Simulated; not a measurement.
# Yb2Cu2Ga6, a composed functional: a self-consistent calculation at fixed positions

Program: an electronic-structure code (development build), plane waves with its own PAW datasets. The cell is strained, with displaced atoms. It was generated, and needn't be a real material.

## Input

Lengths are in Å, energies in eV and positions fractional. Keys for the starting density, mixing and convergence are left out.

```yaml
crystal:
  lattice:
    - [0.047732, 4.042001, -0.109479]
    - [5.744433, -1.953972, 0.1114]
    - [2.844974, 0.238469, -7.913525]
  atoms:
    - { symbol: Yb, position: [0.005747, 0.973468, 0.509631] }
    - { symbol: Yb, position: [0.999572, 0.019844, 0.978862] }
    - { symbol: Cu, position: [0.426793, 0.798235, 0.796556] }
    - { symbol: Cu, position: [0.589055, 0.210578, 0.199797] }
    - { symbol: Ga, position: [0.7276, 0.4909, 0.889825] }
    - { symbol: Ga, position: [0.250493, 0.48605, 0.13023] }
    - { symbol: Ga, position: [0.253463, 0.50228, 0.617773] }
    - { symbol: Ga, position: [0.733045, 0.490736, 0.35909] }
    - { symbol: Ga, position: [0.42015, 0.775377, 0.311217] }
    - { symbol: Ga, position: [0.599695, 0.230869, 0.69788] }
kpoints:
  mp_grid: { grid: [5, 4, 3], shift: [0.5, 0.0, 0.5] }
magnetization:
  spin_polarized: false
scf:
  occupations: { method: fermi_dirac, width: 0.0151 }
  lower_state_search: "off"
hamiltonian:
  pseudopotentials: { kind: paw }
  xc: { exchange: slater, correlation: pbe }
basis:
  ecutwfc: 420
```

## Result

- Free energy: -62045.3583 eV per cell, -6204.5358 eV per atom (its zero depends on the PAW datasets)
- Energy extrapolated to zero smearing: -62045.3564 eV per cell
- Valence electrons: 164
- k-points at the start of the run: 31
- Spin: not polarised

Electrons near each atom are the smooth valence density's integral over a sphere (radii in Å: Yb 1.40, Cu 1.40, Ga 1.40). The spheres may overlap, only waves up to 11 Å⁻¹ are summed, and the values aren't ionic charges.

| Atom | Electrons |
|---|---|
| Yb 1 | 21.99 |
| Yb 2 | 22.00 |
| Cu 3 | 18.61 |
| Cu 4 | 18.72 |
| Ga 5 | 12.07 |
| Ga 6 | 12.07 |
| Ga 7 | 12.16 |
| Ga 8 | 12.12 |
| Ga 9 | 12.30 |
| Ga 10 | 12.31 |

Long-wave Fourier components of the smooth valence density, as its integral over the cell times exp(-iG·r), in electrons:

| h k l | d, Å | Re | Im |
|---|---|---|---|
| 0 0 1 | 7.933 | 3.24 | 2.37 |
| 0 1 0 | 5.447 | 8.48 | -1.61 |
| 0 1 1 | 5.393 | -10.7 | -1.29 |
| 0 0 2 | 3.966 | -5.24 | 2.66 |
| 0 1 -1 | 3.928 | 12.0 | -13.2 |
| 0 1 2 | 3.868 | -2.83 | 5.19 |
| 1 0 0 | 3.791 | -10.8 | 1.68 |
| 1 -1 0 | 3.780 | 3.07 | -0.32 |
| 1 0 1 | 3.662 | 2.76 | 6.05 |
| 1 -1 -1 | 3.501 | 6.64 | 0.64 |
| 1 -1 1 | 3.330 | -8.88 | 5.73 |
| 1 0 -1 | 3.221 | -7.91 | 0.16 |
| 1 0 2 | 2.997 | 42.8 | -3.48 |
| 0 2 1 | 2.883 | -8.46 | -6.19 |

This state isn't known to be the ground state.
